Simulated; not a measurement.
# ZnCl2, a composed functional: a self-consistent calculation at fixed positions

Program: an electronic-structure code (development build), plane waves with its own PAW datasets. The cell matches entry 5910154 of the Crystallography Open Database, at 0.999 times its volume per atom.

## Input

Lengths are in Å, energies in eV and positions fractional. Keys for the starting density, mixing and convergence are left out.

```yaml
crystal:
  lattice:
    - [6.30725579, 0.0, 0.0]
    - [5.19921788, 3.57065645, 0.0]
    - [5.19921788, 1.61340802, 3.18535409]
  atoms:
    - { symbol: Zn, position: [0.0, 0.0, 0.0] }
    - { symbol: Cl, position: [0.25, 0.25, 0.25] }
    - { symbol: Cl, position: [0.75, 0.75, 0.75] }
kpoints:
  mp_grid: { grid: [6, 6, 6], shift: [0.5, 0.5, 0.5] }
magnetization:
  spin_polarized: false
scf:
  occupations: { method: fermi_dirac }
  lower_state_search: "off"
hamiltonian:
  pseudopotentials: { kind: paw }
  xc: { exchange: { slater: 0.21, pbe: 0.79 }, correlation: vwn5 }
basis:
  ecutwfc: 420
```

## Result

- Free energy: -5506.6750 eV per cell, -1835.5583 eV per atom (its zero depends on the PAW datasets)
- Energy extrapolated to zero smearing: -5506.6750 eV per cell
- Valence electrons: 26
- k-points at the start of the run: 28
- Spin: not polarised

Electrons near each atom are the smooth valence density's integral over a sphere (radii in Å: Zn 1.40, Cl 1.28). The spheres may overlap, only waves up to 11 Å⁻¹ are summed, and the values aren't ionic charges.

| Atom | Electrons |
|---|---|
| Zn 1 | 10.86 |
| Cl 2 | 6.17 |
| Cl 3 | 6.17 |

Long-wave Fourier components of the smooth valence density, as the integral over the cell of the density times exp(-iG·r), in electrons:

| h k l | d, Å | Re | Im |
|---|---|---|---|
| 1 1 1 | 5.926 | 10.6 | 0.00 |
| 0 1 0 | 3.185 | 8.59 | 0.00 |
| 1 0 0 | 3.185 | 8.59 | 0.00 |
| 0 0 1 | 3.185 | 8.59 | 0.00 |
| 1 0 1 | 3.042 | 1.25 | 0.00 |
| 0 1 1 | 3.042 | 1.25 | 0.00 |
| 1 1 0 | 3.042 | 1.25 | 0.00 |
| 2 2 2 | 2.963 | 1.45 | 0.00 |
| 2 1 1 | 2.617 | 13.4 | 0.00 |
| 1 1 2 | 2.617 | 13.4 | 0.00 |
| 1 2 1 | 2.617 | 13.4 | 0.00 |
| 2 1 2 | 2.394 | 7.24 | 0.00 |
| 2 2 1 | 2.394 | 7.24 | 0.00 |
| 1 2 2 | 2.394 | 7.24 | 0.00 |

This state isn't known to be the ground state.
